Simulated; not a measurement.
# BaCu2S2, a composed functional: a self-consistent calculation at fixed positions

Program: an electronic-structure code (development build), plane waves with its own PAW datasets. The cell is a known structure type with other elements put in, then strained and with its atoms displaced. It was generated, and needn't be a real material.

## Input

Lengths are in Å, energies in eV and positions fractional. Keys for the starting density, mixing and convergence are left out.

```yaml
crystal:
  lattice:
    - [4.254815, 0.085075, -0.076055]
    - [-2.05373, 3.604239, 0.057612]
    - [-0.124748, 0.037091, 6.91599]
  atoms:
    - { symbol: Ba, position: [0.998178, 0.989859, 0.994677] }
    - { symbol: Cu, position: [0.351531, 0.707131, 0.615887], spin: 1.0 }
    - { symbol: Cu, position: [0.663996, 0.343385, 0.357758], spin: 1.0 }
    - { symbol: S, position: [0.338517, 0.633374, 0.244553] }
    - { symbol: S, position: [0.712842, 0.357851, 0.709242] }
kpoints:
  mp_grid: { grid: [3, 3, 2], shift: [0, 0, 0] }
magnetization:
  spin_polarized: true
scf:
  occupations: { method: fermi_dirac }
hamiltonian:
  pseudopotentials: { kind: paw }
  xc: { exchange: pbe, correlation: pbe, exx: { coeff: 0.22 } }
basis:
  ecutwfc: 420
```

## Result

The hybrid ran on the mesh above. Its free energy and density were then corrected to a 5×5×3 mesh, by adding the change that a PBE run showed between the two meshes.

- Free energy: -21011.7720 eV per cell, -4202.3544 eV per atom (its zero depends on the PAW datasets)
- Valence electrons: 60
- k-points at the start of the run: 10
- Spin: collinear, with every site's spin moment under 0.01 μB

Electrons near each atom are the smooth valence density's integral over a sphere (radii in Å: Ba 1.40, Cu 1.40, S 1.32). The spheres may overlap, only waves up to 11 Å⁻¹ are summed, and the values aren't ionic charges.

| Atom | Electrons |
|---|---|
| Ba 1 | 7.42 |
| Cu 2 | 18.32 |
| Cu 3 | 18.40 |
| S 4 | 5.41 |
| S 5 | 5.40 |

Long-wave Fourier components of the smooth valence density, as its integral over the cell times exp(-iG·r), in electrons:

| h k l | d, Å | Re | Im |
|---|---|---|---|
| 0 0 1 | 6.912 | -17.9 | -1.94 |
| 1 0 0 | 3.738 | -15.5 | 1.35 |
| 0 1 0 | 3.644 | -12.8 | 2.26 |
| 1 -1 0 | 3.608 | -14.9 | -1.44 |
| 0 0 2 | 3.456 | -3.46 | -1.84 |
| 1 0 -1 | 3.324 | 3.16 | -1.04 |
| 1 0 1 | 3.253 | 28.4 | 1.29 |
| 1 -1 -1 | 3.248 | 28.7 | 2.16 |
| 0 1 1 | 3.240 | -2.50 | 2.11 |
| 0 1 -1 | 3.208 | 27.4 | -6.21 |
| 1 -1 1 | 3.152 | 1.61 | -1.76 |
| 1 0 -2 | 2.571 | 26.0 | -5.42 |
| 1 -1 -2 | 2.543 | -17.7 | -0.15 |
| 0 1 2 | 2.523 | 29.0 | 1.03 |

This state isn't known to be the ground state.
